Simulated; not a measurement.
# Rb2I6Mn2, PBE: a self-consistent calculation at fixed positions

Program: an electronic-structure code (development build), plane waves with its own PAW datasets. The cell is a known structure type with other elements put in, then strained and with its atoms displaced. It was generated, and needn't be a real material.

## Input

Lengths are in Å, energies in eV and positions fractional. Keys for the starting density, mixing and convergence are left out.

```yaml
crystal:
  lattice:
    - [8.192997, 0.044736, -0.008956]
    - [-4.057756, 7.070976, 0.107557]
    - [-0.007609, 0.101121, 6.923069]
  atoms:
    - { symbol: Rb, position: [0.343223, 0.664785, 0.763191] }
    - { symbol: Rb, position: [0.66046, 0.341076, 0.244321] }
    - { symbol: I, position: [0.151985, 0.821123, 0.248769] }
    - { symbol: I, position: [0.346723, 0.174495, 0.750355] }
    - { symbol: I, position: [0.150065, 0.330836, 0.266103] }
    - { symbol: I, position: [0.835448, 0.169636, 0.741647] }
    - { symbol: I, position: [0.656683, 0.841086, 0.269728] }
    - { symbol: I, position: [0.840634, 0.67407, 0.732843] }
    - { symbol: Mn, position: [0.990908, 0.009501, 0.009554] }
    - { symbol: Mn, position: [0.996439, 0.990624, 0.50568] }
kpoints:
  mp_grid: { grid: [3, 3, 3], shift: [0.5, 0.0, 0.5] }
magnetization:
  spin_polarized: false
scf:
  occupations: { method: fermi_dirac }
  lower_state_search: "off"
hamiltonian:
  pseudopotentials: { kind: paw }
  xc: pbe
basis:
  ecutwfc: 420
```

## Result

- Free energy: -59413.1098 eV per cell, -5941.3110 eV per atom (its zero depends on the PAW datasets)
- Energy extrapolated to zero smearing: -59412.8661 eV per cell
- Valence electrons: 150
- k-points at the start of the run: 14
- Spin: not polarised

Electrons near each atom are the smooth valence density's integral over a sphere (radii in Å: Rb 1.40, I 1.40, Mn 1.40). The spheres may overlap, only waves up to 11 Å⁻¹ are summed, and the values aren't ionic charges.

| Atom | Electrons |
|---|---|
| Rb 1 | 7.42 |
| Rb 2 | 7.42 |
| I 3 | 15.06 |
| I 4 | 15.05 |
| I 5 | 15.07 |
| I 6 | 15.07 |
| I 7 | 15.06 |
| I 8 | 15.08 |
| Mn 9 | 13.86 |
| Mn 10 | 13.98 |

Long-wave Fourier components of the smooth valence density, as its integral over the cell times exp(-iG·r), in electrons:

| h k l | d, Å | Re | Im |
|---|---|---|---|
| 1 0 0 | 7.128 | 36.3 | 2.53 |
| 0 1 0 | 7.091 | 34.7 | 0.00 |
| 1 -1 0 | 7.061 | 33.5 | 2.02 |
| 0 0 1 | 6.921 | -4.85 | -0.26 |
| 0 1 1 | 5.027 | 13.0 | -2.23 |
| 1 0 1 | 4.997 | -13.7 | -4.44 |
| 1 -1 -1 | 4.984 | -15.8 | -1.51 |
| 1 0 -1 | 4.934 | 10.8 | 0.25 |
| 1 -1 1 | 4.902 | 11.5 | 1.42 |
| 0 1 -1 | 4.882 | -13.4 | -1.96 |
| 1 1 0 | 4.114 | 9.95 | 3.50 |
| 2 -1 0 | 4.096 | 9.74 | 1.77 |
| 1 -2 0 | 4.075 | 9.51 | 2.38 |
| 1 1 1 | 3.575 | 2.20 | -1.08 |

This state isn't known to be the ground state.
